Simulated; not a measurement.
# Cs2PtCl5As, PBE: a self-consistent calculation at fixed positions

Program: an electronic-structure code (development build), plane waves with its own PAW datasets. The cell is a crystal's, with a point defect. It was generated, and needn't be a real material.

## Input

Lengths are in Å, energies in eV and positions fractional. Keys for the starting density, mixing and convergence are left out.

```yaml
crystal:
  lattice:
    - [0.023147, 5.075835, 5.044175]
    - [5.105326, -0.0047, 5.072022]
    - [5.107334, 5.105689, -0.006708]
  atoms:
    - { symbol: Cs, position: [0.250657, 0.244683, 0.231111] }
    - { symbol: Cs, position: [0.762798, 0.76999, 0.740662] }
    - { symbol: Pt, position: [0.012782, 0.002153, 0.973377] }
    - { symbol: Cl, position: [0.744662, 0.264477, 0.227081] }
    - { symbol: Cl, position: [0.287365, 0.759206, 0.252988] }
    - { symbol: Cl, position: [0.238282, 0.768265, 0.742504] }
    - { symbol: Cl, position: [0.75943, 0.24515, 0.758219] }
    - { symbol: Cl, position: [0.263601, 0.242419, 0.756987] }
    - { symbol: As, position: [0.750335, 0.76433, 0.223753] }
kpoints:
  mp_grid: { grid: [3, 3, 3], shift: [0.0, 0.0, 0.0] }
magnetization:
  spin_polarized: false
scf:
  occupations: { method: fermi_dirac, width: 0.0134 }
  lower_state_search: "off"
hamiltonian:
  pseudopotentials: { kind: paw }
  xc: pbe
total_charge: -1
basis:
  ecutwfc: 420
```

## Result

- Free energy: -34120.0898 eV per cell, -3791.1211 eV per atom (its zero depends on the PAW datasets)
- Energy extrapolated to zero smearing: -34120.0888 eV per cell
- Valence electrons: 87
- k-points at the start of the run: 14
- Spin: not polarised

Electrons near each atom are the smooth valence density's integral over a sphere (radii in Å: Cs 1.40, Pt 1.40, Cl 1.28, As 1.40). The spheres may overlap, only waves up to 11 Å⁻¹ are summed, and the values aren't ionic charges.

| Atom | Electrons |
|---|---|
| Cs 1 | 6.72 |
| Cs 2 | 6.72 |
| Pt 3 | 16.87 |
| Cl 4 | 6.17 |
| Cl 5 | 6.16 |
| Cl 6 | 6.24 |
| Cl 7 | 6.23 |
| Cl 8 | 6.25 |
| As 9 | 13.78 |

Long-wave Fourier components of the smooth valence density, as its integral over the cell times exp(-iG·r), in electrons:

| h k l | d, Å | Re | Im |
|---|---|---|---|
| 0 0 1 | 5.884 | 18.9 | -4.59 |
| 0 1 0 | 5.881 | 18.7 | 7.02 |
| 1 1 1 | 5.874 | 11.2 | 8.64 |
| 1 0 0 | 5.838 | 14.6 | 6.23 |
| 0 1 1 | 5.095 | 21.3 | 2.29 |
| 1 0 1 | 5.093 | 21.3 | 5.76 |
| 1 1 0 | 5.061 | 6.74 | -1.22 |
| 1 1 2 | 3.611 | 18.1 | 6.55 |
| 0 1 -1 | 3.602 | 4.89 | -2.75 |
| 1 2 1 | 3.598 | 4.45 | -0.49 |
| 1 -1 0 | 3.593 | 18.6 | -0.62 |
| 1 0 -1 | 3.583 | 4.60 | -2.60 |
| 2 1 1 | 3.578 | 5.41 | 3.37 |
| 1 0 2 | 3.078 | 14.9 | -3.29 |

This state isn't known to be the ground state.
